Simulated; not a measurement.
# AsLa, a composed functional: a self-consistent calculation at fixed positions

Program: an electronic-structure code (development build), plane waves with its own PAW datasets. The cell matches entry 1533503 of the Crystallography Open Database, at 0.994 times its volume per atom.

## Input

Lengths are in Å, energies in eV and positions fractional. Keys for the starting density, mixing and convergence are left out.

```yaml
crystal:
  lattice:
    - [3.6175299, 0.0, 0.0]
    - [0.0, 3.6175299, 0.0]
    - [0.0, 0.0, 3.0536942]
  atoms:
    - { symbol: As, position: [0.5, 0.5, 0.5] }
    - { symbol: La, position: [0.0, 0.0, 0.0] }
kpoints:
  mp_grid: { grid: [5, 5, 6], shift: [0.0, 0.0, 0.5] }
magnetization:
  spin_polarized: false
scf:
  occupations: { method: gaussian, width: 0.1532 }
  lower_state_search: "off"
hamiltonian:
  pseudopotentials: { kind: paw }
  xc: { exchange: { rpw86: 0.26, rpbe: 0.74 }, correlation: lda }
basis:
  ecutwfc: 420
```

## Result

- Free energy: -11243.1060 eV per cell, -5621.5530 eV per atom (its zero depends on the PAW datasets)
- Energy extrapolated to zero smearing: -11243.0963 eV per cell
- Valence electrons: 26
- k-points at the start of the run: 18
- Spin: not polarised

Electrons near each atom are the smooth valence density's integral over a sphere (radii in Å: As 1.40, La 1.40). The spheres may overlap, only waves up to 11 Å⁻¹ are summed, and the values aren't ionic charges.

| Atom | Electrons |
|---|---|
| As 1 | 14.48 |
| La 2 | 8.59 |

Long-wave Fourier components of the smooth valence density, as its integral over the cell times exp(-iG·r), in electrons:

| h k l | d, Å | Re | Im |
|---|---|---|---|
| 0 1 0 | 3.618 | -5.93 | 0.00 |
| 1 0 0 | 3.618 | -5.93 | 0.00 |
| 0 0 1 | 3.054 | -6.23 | 0.00 |
| 1 1 0 | 2.558 | 12.0 | 0.00 |
| 1 -1 0 | 2.558 | 12.0 | 0.00 |
| 0 1 1 | 2.333 | 10.7 | 0.00 |
| 0 1 -1 | 2.333 | 10.7 | 0.00 |
| 1 0 1 | 2.333 | 10.7 | 0.00 |
| 1 0 -1 | 2.333 | 10.7 | 0.00 |
| 1 1 1 | 1.961 | -5.64 | 0.00 |
| 1 1 -1 | 1.961 | -5.64 | 0.00 |
| 1 -1 1 | 1.961 | -5.64 | 0.00 |
| 1 -1 -1 | 1.961 | -5.64 | 0.00 |
| 0 2 0 | 1.809 | 7.18 | 0.00 |

This state isn't known to be the ground state.
